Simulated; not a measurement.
# Cl8Pd2Ag4, r2SCAN: a self-consistent calculation at fixed positions

Program: an electronic-structure code (development build), plane waves with its own PAW datasets. The cell is disordered. It was generated, and needn't be a real material.

## Input

Lengths are in Å, energies in eV and positions fractional. Keys for the starting density, mixing and convergence are left out.

```yaml
crystal:
  lattice:
    - [6.708575, 0.061135, -1.689449]
    - [-0.133311, 7.329949, -0.049739]
    - [0.156264, -0.043083, 6.75214]
  atoms:
    - { symbol: Cl, position: [0.624065, 0.046004, 0.610123] }
    - { symbol: Cl, position: [0.532107, 0.191226, 0.935345] }
    - { symbol: Cl, position: [0.647609, 0.706315, 0.71547] }
    - { symbol: Cl, position: [0.080275, 0.351177, 0.17883] }
    - { symbol: Pd, position: [0.847941, 0.363091, 0.774547] }
    - { symbol: Pd, position: [0.339283, 0.041758, 0.234007] }
    - { symbol: Ag, position: [0.920947, 0.827331, 0.463422] }
    - { symbol: Ag, position: [0.890141, 0.968755, 0.003603] }
    - { symbol: Ag, position: [0.247772, 0.74307, 0.876681] }
    - { symbol: Ag, position: [0.247366, 0.370584, 0.614364] }
    - { symbol: Cl, position: [0.820847, 0.211083, 0.36883] }
    - { symbol: Cl, position: [0.246351, 0.667171, 0.30558] }
    - { symbol: Cl, position: [0.609379, 0.53532, 0.043415] }
    - { symbol: Cl, position: [0.566732, 0.467509, 0.411532] }
kpoints:
  mp_grid: { grid: [3, 3, 3], shift: [0.5, 0.0, 0.0] }
magnetization:
  spin_polarized: false
scf:
  occupations: { method: fermi_dirac }
  lower_state_search: "off"
hamiltonian:
  pseudopotentials: { kind: paw }
  xc: r2scan
basis:
  ecutwfc: 500
```

## Result

- Free energy: -53050.2522 eV per cell, -3789.3037 eV per atom (its zero depends on the PAW datasets)
- Energy extrapolated to zero smearing: -53050.0706 eV per cell
- Valence electrons: 168
- k-points at the start of the run: 14
- Spin: not polarised

Electrons near each atom are the smooth valence density's integral over a sphere (radii in Å: Cl 1.28, Pd 1.40, Ag 1.40). The spheres may overlap, only waves up to 11 Å⁻¹ are summed, and the values aren't ionic charges.

| Atom | Electrons |
|---|---|
| Cl 1 | 6.12 |
| Cl 2 | 6.13 |
| Cl 3 | 6.11 |
| Cl 4 | 6.10 |
| Pd 5 | 16.86 |
| Pd 6 | 16.84 |
| Ag 7 | 17.73 |
| Ag 8 | 17.75 |
| Ag 9 | 17.73 |
| Ag 10 | 17.73 |
| Cl 11 | 6.09 |
| Cl 12 | 6.11 |
| Cl 13 | 6.08 |
| Cl 14 | 6.11 |

Long-wave Fourier components of the smooth valence density, as its integral over the cell times exp(-iG·r), in electrons:

| h k l | d, Å | Re | Im |
|---|---|---|---|
| 0 1 0 | 7.330 | 6.80 | -0.35 |
| 1 0 0 | 6.746 | 13.6 | -2.65 |
| 0 0 1 | 6.585 | 0.74 | 10.6 |
| 1 0 -1 | 5.342 | 8.91 | -3.41 |
| 1 -1 0 | 4.990 | 0.34 | 0.23 |
| 1 1 0 | 4.938 | 13.5 | 15.1 |
| 0 1 -1 | 4.937 | 10.9 | 27.7 |
| 0 1 1 | 4.861 | 13.8 | -17.7 |
| 1 1 -1 | 4.326 | 24.8 | -20.5 |
| 1 -1 -1 | 4.308 | 0.08 | 11.3 |
| 1 0 1 | 4.263 | -10.6 | 3.56 |
| 1 -1 1 | 3.712 | -30.7 | -11.3 |
| 0 2 0 | 3.665 | -3.09 | 27.2 |
| 1 1 1 | 3.659 | 19.1 | -8.70 |

This state isn't known to be the ground state.
